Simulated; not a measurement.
# Sb2Tm6, r2SCAN: a self-consistent calculation at fixed positions

Program: an electronic-structure code (development build), plane waves with its own PAW datasets. The cell is a crystal's, with a point defect. It was generated, and needn't be a real material.

## Input

Lengths are in Å, energies in eV and positions fractional. Keys for the starting density, mixing and convergence are left out.

```yaml
crystal:
  lattice:
    - [8.401646, -0.374001, 0.081324]
    - [-4.524718, 7.169411, -0.200402]
    - [0.041836, -0.09489, 4.164699]
  atoms:
    - { symbol: Sb, position: [0.3467, 0.662414, 0.964553] }
    - { symbol: Sb, position: [0.669387, 0.348101, 0.041112] }
    - { symbol: Tm, position: [0.247364, 0.995881, 0.966009] }
    - { symbol: Tm, position: [0.777319, 0.772758, 0.996761] }
    - { symbol: Tm, position: [0.013948, 0.268238, 0.013433] }
    - { symbol: Tm, position: [0.582018, 0.009326, 0.544993] }
    - { symbol: Tm, position: [0.395882, 0.391059, 0.52229] }
    - { symbol: Tm, position: [0.016324, 0.610086, 0.490487] }
kpoints:
  mp_grid: { grid: [3, 3, 4], shift: [0.0, 0.5, 0.0] }
magnetization:
  spin_polarized: false
scf:
  occupations: { method: fermi_dirac, width: 0.1124 }
  lower_state_search: standard
hamiltonian:
  pseudopotentials: { kind: paw }
  xc: r2scan
basis:
  ecutwfc: 500
```

## Result

- Free energy: -90534.4478 eV per cell, -11316.8060 eV per atom (its zero depends on the PAW datasets)
- Energy extrapolated to zero smearing: -90533.3736 eV per cell
- Valence electrons: 168
- k-points at the start of the run: 19
- Spin: not polarised

Electrons near each atom are the smooth valence density's integral over a sphere (radii in Å: Sb 1.40, Tm 1.40). The spheres may overlap, only waves up to 11 Å⁻¹ are summed, and the values aren't ionic charges.

| Atom | Electrons |
|---|---|
| Sb 1 | 13.32 |
| Sb 2 | 13.29 |
| Tm 3 | 20.92 |
| Tm 4 | 20.86 |
| Tm 5 | 20.88 |
| Tm 6 | 20.86 |
| Tm 7 | 20.84 |
| Tm 8 | 20.88 |

Long-wave Fourier components of the smooth valence density, as its integral over the cell times exp(-iG·r), in electrons:

| h k l | d, Å | Re | Im |
|---|---|---|---|
| 1 -1 0 | 7.479 | -6.38 | -3.53 |
| 0 1 0 | 6.956 | -4.63 | -0.17 |
| 1 0 0 | 6.905 | -3.30 | -6.06 |
| 1 -2 0 | 4.221 | -20.2 | -2.10 |
| 2 -1 0 | 4.187 | -12.2 | 0.17 |
| 0 0 1 | 4.161 | 22.0 | 8.95 |
| 1 1 0 | 3.910 | -21.8 | 8.22 |
| 2 -2 0 | 3.739 | 3.72 | 0.14 |
| 1 -1 1 | 3.697 | 18.6 | 2.40 |
| 0 1 -1 | 3.643 | 19.8 | -6.36 |
| 1 -1 -1 | 3.578 | 22.4 | 3.34 |
| 1 0 -1 | 3.577 | 14.3 | 11.6 |
| 1 0 1 | 3.551 | 26.8 | -5.43 |
| 0 1 1 | 3.503 | 12.6 | 9.47 |

This state isn't known to be the ground state.
